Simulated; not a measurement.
# HgAg2I4, PBE: a self-consistent calculation at fixed positions

Program: an electronic-structure code (development build), plane waves with its own PAW datasets. The cell is a known structure type with other elements put in, then strained and with its atoms displaced. It was generated, and needn't be a real material.

## Input

Lengths are in Å, energies in eV and positions fractional. Keys for the starting density, mixing and convergence are left out.

```yaml
crystal:
  lattice:
    - [6.323965, -0.084058, -0.110221]
    - [-0.084058, 5.880747, 0.191176]
    - [-0.111218, 0.192906, 5.979938]
  atoms:
    - { symbol: Hg, position: [0.041288, 0.027957, 0.009001] }
    - { symbol: Ag, position: [0.979558, 0.456991, 0.537779] }
    - { symbol: Ag, position: [0.511388, 0.980184, 0.527817] }
    - { symbol: I, position: [0.287155, 0.246303, 0.26218] }
    - { symbol: I, position: [0.261406, 0.788552, 0.709716] }
    - { symbol: I, position: [0.723204, 0.776181, 0.258237] }
    - { symbol: I, position: [0.744575, 0.265749, 0.770905] }
kpoints:
  mp_grid: { grid: [3, 3, 3], shift: [0.5, 0.0, 0.0] }
magnetization:
  spin_polarized: false
scf:
  occupations: { method: fermi_dirac }
  lower_state_search: "off"
hamiltonian:
  pseudopotentials: { kind: paw }
  xc: pbe
basis:
  ecutwfc: 420
```

## Result

- Free energy: -59043.8746 eV per cell, -8434.8392 eV per atom (its zero depends on the PAW datasets)
- Energy extrapolated to zero smearing: -59043.8745 eV per cell
- Valence electrons: 126
- k-points at the start of the run: 14
- Spin: not polarised

Electrons near each atom are the smooth valence density's integral over a sphere (radii in Å: Hg 1.40, Ag 1.40, I 1.40). The spheres may overlap, only waves up to 11 Å⁻¹ are summed, and the values aren't ionic charges.

| Atom | Electrons |
|---|---|
| Hg 1 | 18.72 |
| Ag 2 | 18.28 |
| Ag 3 | 18.70 |
| I 4 | 15.25 |
| I 5 | 15.45 |
| I 6 | 15.19 |
| I 7 | 15.37 |

Long-wave Fourier components of the smooth valence density, as its integral over the cell times exp(-iG·r), in electrons:

| h k l | d, Å | Re | Im |
|---|---|---|---|
| 1 0 0 | 6.319 | 9.52 | -0.88 |
| 0 0 1 | 5.968 | -19.3 | 5.40 |
| 0 1 0 | 5.870 | 22.3 | -5.91 |
| 1 0 -1 | 4.416 | 16.9 | -5.74 |
| 1 -1 0 | 4.357 | -15.5 | 0.94 |
| 0 1 1 | 4.326 | 14.5 | -7.49 |
| 1 0 1 | 4.266 | 14.6 | 2.06 |
| 1 1 0 | 4.246 | -15.6 | -15.5 |
| 0 1 -1 | 4.057 | 12.2 | -2.61 |
| 1 -1 -1 | 3.645 | 38.3 | 46.1 |
| 1 1 1 | 3.498 | 46.6 | 38.9 |
| 1 1 -1 | 3.423 | 31.1 | -36.7 |
| 1 -1 1 | 3.405 | 43.1 | -54.6 |
| 2 0 0 | 3.160 | -3.55 | -2.88 |

This state isn't known to be the ground state.
